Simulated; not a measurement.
# PdC2, r2SCAN: a self-consistent calculation at fixed positions

Program: an electronic-structure code (development build), plane waves with its own PAW datasets. The cell is a known structure type with other elements put in, at an estimated volume. It was generated, and needn't be a real material.

## Input

Lengths are in Å, energies in eV and positions fractional. Keys for the starting density, mixing and convergence are left out.

```yaml
crystal:
  lattice:
    - [0.0, 3.24591899, 0.0]
    - [3.24591899, 0.0, 0.0]
    - [1.62295949, 1.62295949, -2.7393302]
  atoms:
    - { symbol: Pd, position: [0.0, 0.0, 0.0] }
    - { symbol: C, position: [0.3957, 0.3957, 0.2086] }
    - { symbol: C, position: [0.6043, 0.6043, 0.7914] }
kpoints:
  mp_grid: { grid: [6, 6, 7], shift: [0.0, 0.0, 0.0] }
magnetization:
  spin_polarized: false
scf:
  occupations: { method: fermi_dirac }
  lower_state_search: "off"
hamiltonian:
  pseudopotentials: { kind: paw }
  xc: r2scan
basis:
  ecutwfc: 500
```

## Result

- Free energy: -7483.8774 eV per cell, -2494.6258 eV per atom (its zero depends on the PAW datasets)
- Energy extrapolated to zero smearing: -7483.8589 eV per cell
- Valence electrons: 26
- k-points at the start of the run: 76
- Spin: not polarised

Electrons near each atom are the smooth valence density's integral over a sphere (radii in Å: Pd 1.40, C 1.06). The spheres may overlap, only waves up to 11 Å⁻¹ are summed, and the values aren't ionic charges.

| Atom | Electrons |
|---|---|
| Pd 1 | 17.52 |
| C 2 | 4.62 |
| C 3 | 4.62 |

Long-wave Fourier components of the smooth valence density, as its integral over the cell times exp(-iG·r), in electrons:

| h k l | d, Å | Re | Im |
|---|---|---|---|
| 0 1 0 | 2.793 | 7.50 | 0.00 |
| 0 1 1 | 2.793 | 7.50 | 0.00 |
| 1 0 0 | 2.793 | 7.50 | 0.00 |
| 1 0 1 | 2.793 | 7.50 | 0.00 |
| 0 0 1 | 2.739 | 11.8 | 0.00 |
| 1 1 1 | 2.295 | 12.3 | 0.00 |
| 1 -1 0 | 2.295 | 12.3 | 0.00 |
| 1 1 0 | 1.759 | 6.56 | 0.00 |
| 1 1 2 | 1.759 | 6.56 | 0.00 |
| 1 -1 1 | 1.759 | 6.56 | 0.00 |
| 1 -1 -1 | 1.759 | 6.56 | 0.00 |
| 0 2 1 | 1.623 | 6.54 | 0.00 |
| 2 0 1 | 1.623 | 6.54 | 0.00 |
| 0 1 2 | 1.592 | 5.13 | 0.00 |

This state isn't known to be the ground state.
